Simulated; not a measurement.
# O6KClAs4, a composed functional: a self-consistent calculation at fixed positions

Program: an electronic-structure code (development build), plane waves with its own PAW datasets. The cell is disordered. It was generated, and needn't be a real material.

## Input

Lengths are in Å, energies in eV and positions fractional. Keys for the starting density, mixing and convergence are left out.

```yaml
crystal:
  lattice:
    - [6.045137, 0.321041, 0.39218]
    - [-0.44769, 6.058353, 0.643427]
    - [0.160893, -0.870542, 6.224439]
  atoms:
    - { symbol: O, position: [0.41056, 0.397028, 0.653411] }
    - { symbol: O, position: [0.381126, 0.146765, 0.886597] }
    - { symbol: O, position: [0.295886, 0.763606, 0.432576] }
    - { symbol: O, position: [0.345552, 0.204276, 0.382603] }
    - { symbol: O, position: [0.07216, 0.377971, 0.130863] }
    - { symbol: O, position: [0.148922, 0.077046, 0.660554] }
    - { symbol: K, position: [0.912236, 0.526832, 0.674152] }
    - { symbol: Cl, position: [0.611773, 0.377112, 0.147066] }
    - { symbol: As, position: [0.423346, 0.735904, 0.990107] }
    - { symbol: As, position: [0.069838, 0.978561, 0.206373] }
    - { symbol: As, position: [0.774281, 0.03622, 0.886934] }
    - { symbol: As, position: [0.652107, 0.954204, 0.443385] }
kpoints:
  mp_grid: { grid: [3, 3, 3], shift: [0.0, 0.0, 0.5] }
magnetization:
  spin_polarized: false
scf:
  occupations: { method: gaussian, width: 0.0202 }
  lower_state_search: "off"
hamiltonian:
  pseudopotentials: { kind: paw }
  xc: { exchange: { pbe: 0.11, slater: 0.89 }, correlation: vwn5 }
basis:
  ecutwfc: 420
```

## Result

- Free energy: -25021.3249 eV per cell, -2085.1104 eV per atom (its zero depends on the PAW datasets)
- Energy extrapolated to zero smearing: -25021.3239 eV per cell
- Valence electrons: 112
- k-points at the start of the run: 14
- Spin: not polarised

Electrons near each atom are the smooth valence density's integral over a sphere (radii in Å: O 0.95, K 1.40, Cl 1.28, As 1.40). The spheres may overlap, only waves up to 11 Å⁻¹ are summed, and the values aren't ionic charges.

| Atom | Electrons |
|---|---|
| O 1 | 5.15 |
| O 2 | 5.18 |
| O 3 | 5.24 |
| O 4 | 5.18 |
| O 5 | 5.21 |
| O 6 | 5.17 |
| K 7 | 7.79 |
| Cl 8 | 5.98 |
| As 9 | 13.40 |
| As 10 | 13.47 |
| As 11 | 13.55 |
| As 12 | 13.43 |

Long-wave Fourier components of the smooth valence density, as its integral over the cell times exp(-iG·r), in electrons:

| h k l | d, Å | Re | Im |
|---|---|---|---|
| 0 0 1 | 6.262 | 7.23 | -3.12 |
| 0 1 0 | 6.105 | 27.7 | -1.26 |
| 1 0 0 | 6.045 | -8.62 | -4.00 |
| 1 0 1 | 4.539 | -7.89 | -3.27 |
| 0 1 -1 | 4.447 | -4.14 | 7.42 |
| 1 -1 0 | 4.319 | 2.94 | 12.9 |
| 0 1 1 | 4.299 | 2.80 | -5.65 |
| 1 1 0 | 4.272 | 4.32 | 1.50 |
| 1 0 -1 | 4.182 | 7.87 | 4.58 |
| 1 -1 1 | 3.701 | -3.94 | 5.41 |
| 1 1 1 | 3.587 | 10.2 | -16.1 |
| 1 1 -1 | 3.475 | 21.3 | 1.06 |
| 1 -1 -1 | 3.426 | 2.83 | 12.2 |
| 0 0 2 | 3.131 | 6.78 | 4.32 |

This state isn't known to be the ground state.
